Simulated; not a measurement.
# Bi2PrBrO4, LDA: a self-consistent calculation at fixed positions

Program: an electronic-structure code (development build), plane waves with its own PAW datasets. The cell is strained, with displaced atoms. It was generated, and needn't be a real material.

## Input

Lengths are in Å, energies in eV and positions fractional. Keys for the starting density, mixing and convergence are left out.

```yaml
crystal:
  lattice:
    - [3.890392, 0.07403, 0.083048]
    - [0.07403, 3.89579, 0.093824]
    - [0.194696, 0.219959, 8.579626]
  atoms:
    - { symbol: Bi, position: [0.479424, 0.511509, 0.708017] }
    - { symbol: Bi, position: [0.45995, 0.548409, 0.236859] }
    - { symbol: Pr, position: [0.96816, 0.01838, 0.008006] }
    - { symbol: Br, position: [0.00557, 0.037979, 0.452978] }
    - { symbol: O, position: [0.544801, 0.031012, 0.839187] }
    - { symbol: O, position: [0.059453, 0.49841, 0.81935] }
    - { symbol: O, position: [0.535715, 0.962108, 0.177968] }
    - { symbol: O, position: [0.00219, 0.450701, 0.177821] }
kpoints:
  mp_grid: { grid: [5, 5, 2], shift: [0.0, 0.5, 0.5] }
magnetization:
  spin_polarized: false
scf:
  occupations: { method: fermi_dirac }
  lower_state_search: "off"
hamiltonian:
  pseudopotentials: { kind: paw }
  xc: lda
basis:
  ecutwfc: 420
```

## Result

- Free energy: -35837.8193 eV per cell, -4479.7274 eV per atom (its zero depends on the PAW datasets)
- Energy extrapolated to zero smearing: -35837.6008 eV per cell
- Valence electrons: 74
- k-points at the start of the run: 25
- Spin: not polarised

Electrons near each atom are the smooth valence density's integral over a sphere (radii in Å: Bi 1.40, Pr 1.40, Br 1.40, O 0.95). The spheres may overlap, only waves up to 11 Å⁻¹ are summed, and the values aren't ionic charges.

| Atom | Electrons |
|---|---|
| Bi 1 | 13.09 |
| Bi 2 | 13.96 |
| Pr 3 | 10.62 |
| Br 4 | 6.09 |
| O 5 | 5.67 |
| O 6 | 5.79 |
| O 7 | 6.03 |
| O 8 | 5.82 |

Long-wave Fourier components of the smooth valence density, as its integral over the cell times exp(-iG·r), in electrons:

| h k l | d, Å | Re | Im |
|---|---|---|---|
| 0 0 1 | 8.566 | 13.5 | -3.10 |
| 0 0 2 | 4.283 | -19.5 | -4.69 |
| 0 1 0 | 3.890 | -7.52 | 0.33 |
| 1 0 0 | 3.886 | -7.59 | -1.63 |
| 0 1 1 | 3.608 | 8.01 | -2.55 |
| 1 0 1 | 3.597 | 4.69 | 0.80 |
| 1 0 -1 | 3.483 | 4.09 | 3.15 |
| 0 1 -1 | 3.479 | 3.39 | 1.27 |
| 0 1 2 | 2.952 | 24.1 | 3.20 |
| 1 0 2 | 2.941 | 21.0 | 8.90 |
| 0 0 3 | 2.855 | -10.0 | 0.40 |
| 1 0 -2 | 2.819 | 19.2 | -1.54 |
| 0 1 -2 | 2.813 | 19.7 | -9.17 |
| 1 1 0 | 2.800 | 5.69 | 2.00 |

This state isn't known to be the ground state.
